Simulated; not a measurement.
# CdDy, PBE +U: a self-consistent calculation at fixed positions

Program: an electronic-structure code (development build), plane waves with its own PAW datasets. The cell is a known structure type with other elements put in, then strained and with its atoms displaced. It was generated, and needn't be a real material.

## Input

Lengths are in Å, energies in eV and positions fractional. Keys for the starting density, mixing and convergence are left out.

```yaml
crystal:
  lattice:
    - [3.897715, -0.022472, -0.04913]
    - [-0.022472, 4.055599, 0.009153]
    - [-0.04913, 0.009153, 4.176768]
  atoms:
    - { symbol: Cd, position: [0.395556, 0.507477, 0.424165] }
    - { symbol: Dy, position: [0.893784, 0.987416, 0.970024], spin: 5.0 }
kpoints:
  mp_grid: { grid: [5, 5, 4], shift: [0.0, 0.0, 0.5] }
magnetization:
  spin_polarized: true
scf:
  occupations: { method: fermi_dirac }
hamiltonian:
  pseudopotentials: { kind: paw }
  xc: pbe
  hubbard:
    projectors: all-electron-ortho-atomic
    sites: [{ species: Dy, l: f, u_eff: 4.53 }]
basis:
  ecutwfc: 420
```

## Result

- Free energy: -18859.8124 eV per cell, -9429.9062 eV per atom (its zero depends on the PAW datasets)
- Energy extrapolated to zero smearing: -18859.7678 eV per cell
- Valence electrons: 40
- k-points at the start of the run: 50
- Spin: collinear
- Total spin moment of the cell: about 4.3 μB

Electrons near each atom are the smooth valence density's integral over a sphere (radii in Å: Cd 1.40, Dy 1.40). The spheres may overlap, only waves up to 11 Å⁻¹ are summed, and the values aren't ionic charges. The spin moments are the program's own, from other spheres that don't overlap.

| Atom | Electrons | Spin moment, μB |
|---|---|---|
| Cd 1 | 18.69 | 0.00 |
| Dy 2 | 17.74 | 4.31 |

Eigenvalues of the Hubbard occupation matrices (spin up; spin down):

- Dy 2 4f: 1.00 1.00 1.00 1.00 1.00 1.00 1.00; 0.00 0.00 0.00 0.00 0.72 0.99 0.99

Long-wave Fourier components of the smooth valence density, as its integral over the cell times exp(-iG·r), in electrons:

| h k l | d, Å | Re | Im |
|---|---|---|---|
| 0 0 1 | 4.176 | 0.68 | -4.54 |
| 0 1 0 | 4.055 | -0.90 | 1.94 |
| 1 0 0 | 3.897 | -0.80 | -0.41 |
| 0 1 1 | 2.915 | 23.9 | 8.76 |
| 0 1 -1 | 2.903 | 23.7 | -7.91 |
| 1 0 -1 | 2.884 | 23.8 | 8.00 |
| 1 -1 0 | 2.826 | 19.9 | 15.1 |
| 1 0 1 | 2.815 | 13.4 | 20.8 |
| 1 1 0 | 2.794 | 19.3 | 15.5 |
| 1 -1 -1 | 2.363 | -1.01 | 1.63 |
| 1 1 -1 | 2.338 | -1.94 | 4.09 |
| 1 -1 1 | 2.318 | 3.28 | -2.72 |
| 1 1 1 | 2.307 | 1.12 | -1.21 |
| 0 0 2 | 2.088 | 14.2 | 11.3 |

This state isn't known to be the ground state. An open f shell has many self-consistent states, and a run often ends in a higher one.
